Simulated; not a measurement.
# Pb4Te4Pd6, r2SCAN: a self-consistent calculation at fixed positions

Program: an electronic-structure code (development build), plane waves with its own PAW datasets. The cell is disordered. It was generated, and needn't be a real material.

## Input

Lengths are in Å, energies in eV and positions fractional. Keys for the starting density, mixing and convergence are left out.

```yaml
crystal:
  lattice:
    - [6.75568, 0.152164, -0.519809]
    - [-1.289635, 7.228236, -0.289708]
    - [-0.68155, 1.639893, 7.038147]
  atoms:
    - { symbol: Pb, position: [0.754544, 0.657017, 0.086862] }
    - { symbol: Pb, position: [0.410063, 0.543716, 0.797746] }
    - { symbol: Pb, position: [0.129821, 0.486584, 0.090821] }
    - { symbol: Pb, position: [0.793065, 0.799399, 0.454913] }
    - { symbol: Te, position: [0.489904, 0.443402, 0.421382] }
    - { symbol: Te, position: [0.570011, 0.945472, 0.786146] }
    - { symbol: Te, position: [0.04599, 0.832492, 0.819674] }
    - { symbol: Te, position: [0.086959, 0.534161, 0.473997] }
    - { symbol: Pd, position: [0.415407, 0.808285, 0.187996] }
    - { symbol: Pd, position: [0.742794, 0.166234, 0.098327] }
    - { symbol: Pd, position: [0.152506, 0.098391, 0.074034] }
    - { symbol: Pd, position: [0.813167, 0.45909, 0.758856] }
    - { symbol: Pd, position: [0.802709, 0.191655, 0.506269] }
    - { symbol: Pd, position: [0.235907, 0.930726, 0.47559] }
kpoints:
  mp_grid: { grid: [3, 3, 3], shift: [0.5, 0.0, 0.0] }
magnetization:
  spin_polarized: false
scf:
  occupations: { method: fermi_dirac }
  lower_state_search: "off"
hamiltonian:
  pseudopotentials: { kind: paw }
  xc: r2scan
basis:
  ecutwfc: 500
```

## Result

- Free energy: -117573.2316 eV per cell, -8398.0880 eV per atom (its zero depends on the PAW datasets)
- Energy extrapolated to zero smearing: -117573.1121 eV per cell
- Valence electrons: 228
- k-points at the start of the run: 14
- Spin: not polarised

Electrons near each atom are the smooth valence density's integral over a sphere (radii in Å: Pb 1.40, Te 1.40, Pd 1.40). The spheres may overlap, only waves up to 11 Å⁻¹ are summed, and the values aren't ionic charges.

| Atom | Electrons |
|---|---|
| Pb 1 | 12.12 |
| Pb 2 | 12.06 |
| Pb 3 | 12.12 |
| Pb 4 | 12.09 |
| Te 5 | 14.09 |
| Te 6 | 14.06 |
| Te 7 | 14.11 |
| Te 8 | 14.15 |
| Pd 9 | 17.17 |
| Pd 10 | 17.02 |
| Pd 11 | 17.07 |
| Pd 12 | 17.21 |
| Pd 13 | 17.10 |
| Pd 14 | 17.12 |

Long-wave Fourier components of the smooth valence density, as its integral over the cell times exp(-iG·r), in electrons:

| h k l | d, Å | Re | Im |
|---|---|---|---|
| 0 1 0 | 7.146 | -1.00 | 18.2 |
| 0 0 1 | 7.044 | -2.14 | -4.69 |
| 1 0 0 | 6.638 | 8.05 | 11.1 |
| 0 1 1 | 5.542 | 2.69 | -9.23 |
| 1 0 -1 | 5.200 | 15.2 | -7.40 |
| 1 -1 0 | 5.187 | -23.3 | 2.63 |
| 1 -1 -1 | 4.752 | -7.61 | 11.7 |
| 0 1 -1 | 4.617 | 11.9 | 7.55 |
| 1 1 0 | 4.593 | 18.8 | -15.1 |
| 1 0 1 | 4.531 | -13.8 | 2.77 |
| 1 1 1 | 3.885 | -20.6 | -12.0 |
| 1 1 -1 | 3.811 | -5.30 | -12.1 |
| 1 -1 1 | 3.770 | 20.9 | 4.06 |
| 0 2 0 | 3.573 | 24.3 | 5.04 |

This state isn't known to be the ground state.
